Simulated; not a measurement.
# KTbS2, HSE06: a self-consistent calculation at fixed positions

Program: an electronic-structure code (development build), plane waves with its own PAW datasets. The cell is strained, with displaced atoms. It was generated, and needn't be a real material.

## Input

Lengths are in Å, energies in eV and positions fractional. Keys for the starting density, mixing and convergence are left out.

```yaml
crystal:
  lattice:
    - [4.078892, 0.002018, -0.006802]
    - [-2.037698, 3.631242, 0.03561]
    - [-2.051109, 1.276693, 7.362638]
  atoms:
    - { symbol: K, position: [0.009107, 0.98886, 0.991348] }
    - { symbol: Tb, position: [0.531114, 0.552974, 0.493946], spin: 6.0 }
    - { symbol: S, position: [0.247931, 0.750863, 0.69993] }
    - { symbol: S, position: [0.7759, 0.270135, 0.299946] }
kpoints:
  mp_grid: { grid: [5, 5, 3], shift: [0, 0, 0] }
magnetization:
  spin_polarized: true
scf:
  occupations: { method: fermi_dirac }
hamiltonian:
  pseudopotentials: { kind: paw }
  xc: hse06
basis:
  ecutwfc: 420
```

## Result

- Free energy: -13297.3780 eV per cell, -3324.3445 eV per atom (its zero depends on the PAW datasets)
- Energy extrapolated to zero smearing: -13297.3780 eV per cell
- Valence electrons: 40
- k-points at the start of the run: 38
- Spin: collinear
- Total spin moment of the cell: about 6.0 μB

Electrons near each atom are the smooth valence density's integral over a sphere (radii in Å: K 1.40, Tb 1.40, S 1.32). The spheres may overlap, only waves up to 11 Å⁻¹ are summed, and the values aren't ionic charges. The spin moments are the program's own, from other spheres that don't overlap.

| Atom | Electrons | Spin moment, μB |
|---|---|---|
| K 1 | 7.84 | 0.00 |
| Tb 2 | 16.58 | 5.98 |
| S 3 | 5.40 | -0.02 |
| S 4 | 5.41 | -0.02 |

Long-wave Fourier components of the smooth valence density, as its integral over the cell times exp(-iG·r), in electrons:

| h k l | d, Å | Re | Im |
|---|---|---|---|
| 0 0 1 | 7.348 | -12.4 | -0.20 |
| 0 0 2 | 3.674 | 13.1 | 1.63 |
| 0 1 0 | 3.573 | -6.79 | 4.64 |
| 1 -1 -1 | 3.516 | -5.02 | -2.33 |
| 1 0 0 | 3.516 | -6.13 | 2.10 |
| 0 1 1 | 3.468 | 11.5 | -2.58 |
| 1 0 -1 | 3.380 | 11.3 | -3.04 |
| 1 -1 0 | 3.372 | 11.3 | 1.06 |
| 0 1 -1 | 3.008 | 21.1 | -4.42 |
| 1 -1 -2 | 3.003 | 20.8 | -0.53 |
| 1 0 1 | 2.997 | 21.3 | -2.18 |
| 0 1 2 | 2.828 | -2.82 | 3.46 |
| 1 0 -2 | 2.761 | -3.38 | 1.95 |
| 1 -1 1 | 2.752 | -4.37 | -2.24 |

This state isn't known to be the ground state. A hybrid can settle in a wrong state on a partly filled d or f shell, so these values are doubtful.
